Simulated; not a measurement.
# Ni2Si2TmAs2In2Dy2, a composed functional: a self-consistent calculation at fixed positions

Program: an electronic-structure code (development build), plane waves with its own PAW datasets. The cell is a stack of two films. It was generated, and needn't be a real material.

## Input

Lengths are in Å, energies in eV and positions fractional. Keys for the starting density, mixing and convergence are left out.

```yaml
crystal:
  lattice:
    - [4.924413, 0.100375, 0.096644]
    - [1.724912, -3.774863, 0.030015]
    - [0.22434, 0.016346, 11.194031]
  atoms:
    - { symbol: Ni, position: [0.610973, 0.986707, 0.195805] }
    - { symbol: Ni, position: [0.467853, 0.556078, 0.033429] }
    - { symbol: Si, position: [0.261512, 0.157261, 0.084013] }
    - { symbol: Si, position: [0.835161, 0.37376, 0.15946] }
    - { symbol: Tm, position: [0.182541, 0.693178, 0.272358] }
    - { symbol: As, position: [0.547215, 0.470748, 0.494946] }
    - { symbol: As, position: [0.860231, 0.81395, 0.803806] }
    - { symbol: In, position: [0.195272, 0.122697, 0.42287] }
    - { symbol: In, position: [0.517449, 0.452629, 0.729645] }
    - { symbol: Dy, position: [0.867645, 0.798813, 0.580381] }
    - { symbol: Dy, position: [0.19328, 0.137695, 0.875222] }
kpoints:
  mp_grid: { grid: [4, 5, 2], shift: [0.5, 0.5, 0.0] }
magnetization:
  spin_polarized: false
scf:
  occupations: { method: gaussian, width: 0.0514 }
  lower_state_search: standard
hamiltonian:
  pseudopotentials: { kind: paw }
  xc: { exchange: r2scan, correlation: pbesol }
basis:
  ecutwfc: 500
```

## Result

- Free energy: -68146.7676 eV per cell, -6195.1607 eV per atom (its zero depends on the PAW datasets)
- Energy extrapolated to zero smearing: -68146.7381 eV per cell
- Valence electrons: 163
- k-points at the start of the run: 20
- Spin: not polarised

Electrons near each atom are the smooth valence density's integral over a sphere (radii in Å: Ni 1.38, Si 1.40, Tm 1.40, As 1.40, In 1.40, Dy 1.40). The spheres may overlap, only waves up to 11 Å⁻¹ are summed, and the values aren't ionic charges.

| Atom | Electrons |
|---|---|
| Ni 1 | 18.03 |
| Ni 2 | 17.80 |
| Si 3 | 4.37 |
| Si 4 | 3.89 |
| Tm 5 | 21.16 |
| As 6 | 14.38 |
| As 7 | 14.47 |
| In 8 | 11.77 |
| In 9 | 11.67 |
| Dy 10 | 18.15 |
| Dy 11 | 18.14 |

Long-wave Fourier components of the smooth valence density, as its integral over the cell times exp(-iG·r), in electrons:

| h k l | d, Å | Re | Im |
|---|---|---|---|
| 0 0 1 | 11.188 | -0.24 | -4.67 |
| 0 0 2 | 5.594 | -9.29 | 1.32 |
| 1 0 0 | 4.518 | -13.0 | -8.93 |
| 1 0 1 | 4.245 | -29.0 | 0.45 |
| 1 0 -1 | 4.137 | 4.40 | -22.4 |
| 0 1 0 | 3.809 | -0.62 | 22.6 |
| 1 1 0 | 3.732 | 10.8 | 18.6 |
| 0 0 3 | 3.729 | -25.0 | 13.4 |
| 0 1 -1 | 3.608 | -4.17 | -4.41 |
| 0 1 1 | 3.604 | 10.6 | -9.63 |
| 1 0 2 | 3.580 | 19.7 | 19.7 |
| 1 1 1 | 3.572 | 3.67 | -17.4 |
| 1 1 -1 | 3.510 | -7.76 | -3.66 |
| 1 0 -2 | 3.453 | -44.5 | -18.9 |

This state isn't known to be the ground state.
